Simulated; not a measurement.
# MoAs2Co3, PBE: a self-consistent calculation at fixed positions

Program: an electronic-structure code (development build), plane waves with its own PAW datasets. The cell is a known structure type with other elements put in, at an estimated volume. It was generated, and needn't be a real material.

## Input

Lengths are in Å, energies in eV and positions fractional. Keys for the starting density, mixing and convergence are left out.

```yaml
crystal:
  lattice:
    - [2.688187, 4.656073, 0.0]
    - [-2.688187, 4.656073, 0.0]
    - [0.0, 0.0, 3.252108]
  atoms:
    - { symbol: Mo, position: [0.0, 0.0, 0.0] }
    - { symbol: As, position: [0.3333, 0.3334, 0.0] }
    - { symbol: As, position: [0.6666, 0.6667, 0.0] }
    - { symbol: Co, position: [0.5, 0.5, 0.5] }
    - { symbol: Co, position: [0.5, 0.0, 0.5] }
    - { symbol: Co, position: [0.0, 0.5, 0.5] }
kpoints:
  mp_grid: { grid: [4, 4, 6], shift: [0.0, 0.0, 0.5] }
magnetization:
  spin_polarized: false
scf:
  occupations: { method: fermi_dirac }
  lower_state_search: "off"
hamiltonian:
  pseudopotentials: { kind: paw }
  xc: pbe
basis:
  ecutwfc: 420
```

## Result

- Free energy: -30044.6369 eV per cell, -5007.4395 eV per atom (its zero depends on the PAW datasets)
- Energy extrapolated to zero smearing: -30044.4966 eV per cell
- Valence electrons: 95
- k-points at the start of the run: 21
- Spin: not polarised

Electrons near each atom are the smooth valence density's integral over a sphere (radii in Å: Mo 1.40, As 1.40, Co 1.39). The spheres may overlap, only waves up to 11 Å⁻¹ are summed, and the values aren't ionic charges.

| Atom | Electrons |
|---|---|
| Mo 1 | 12.20 |
| As 2 | 14.90 |
| As 3 | 14.90 |
| Co 4 | 17.35 |
| Co 5 | 17.35 |
| Co 6 | 17.35 |

Long-wave Fourier components of the smooth valence density, as its integral over the cell times exp(-iG·r), in electrons:

| h k l | d, Å | Re | Im |
|---|---|---|---|
| 0 1 0 | 4.656 | -16.6 | 0.00 |
| 1 0 0 | 4.656 | -16.6 | 0.00 |
| 1 1 0 | 4.656 | -16.6 | 0.00 |
| 0 0 1 | 3.252 | -10.2 | 0.00 |
| 1 -1 0 | 2.688 | 13.4 | 0.01 |
| 1 2 0 | 2.688 | 13.4 | -0.01 |
| 2 1 0 | 2.688 | 13.4 | 0.01 |
| 0 1 1 | 2.666 | 9.21 | 0.00 |
| 0 1 -1 | 2.666 | 9.21 | 0.00 |
| 1 0 1 | 2.666 | 9.21 | 0.00 |
| 1 0 -1 | 2.666 | 9.21 | 0.00 |
| 1 1 1 | 2.666 | 9.21 | 0.00 |
| 1 1 -1 | 2.666 | 9.21 | 0.00 |
| 0 2 0 | 2.328 | 29.8 | 0.01 |

This state isn't known to be the ground state.
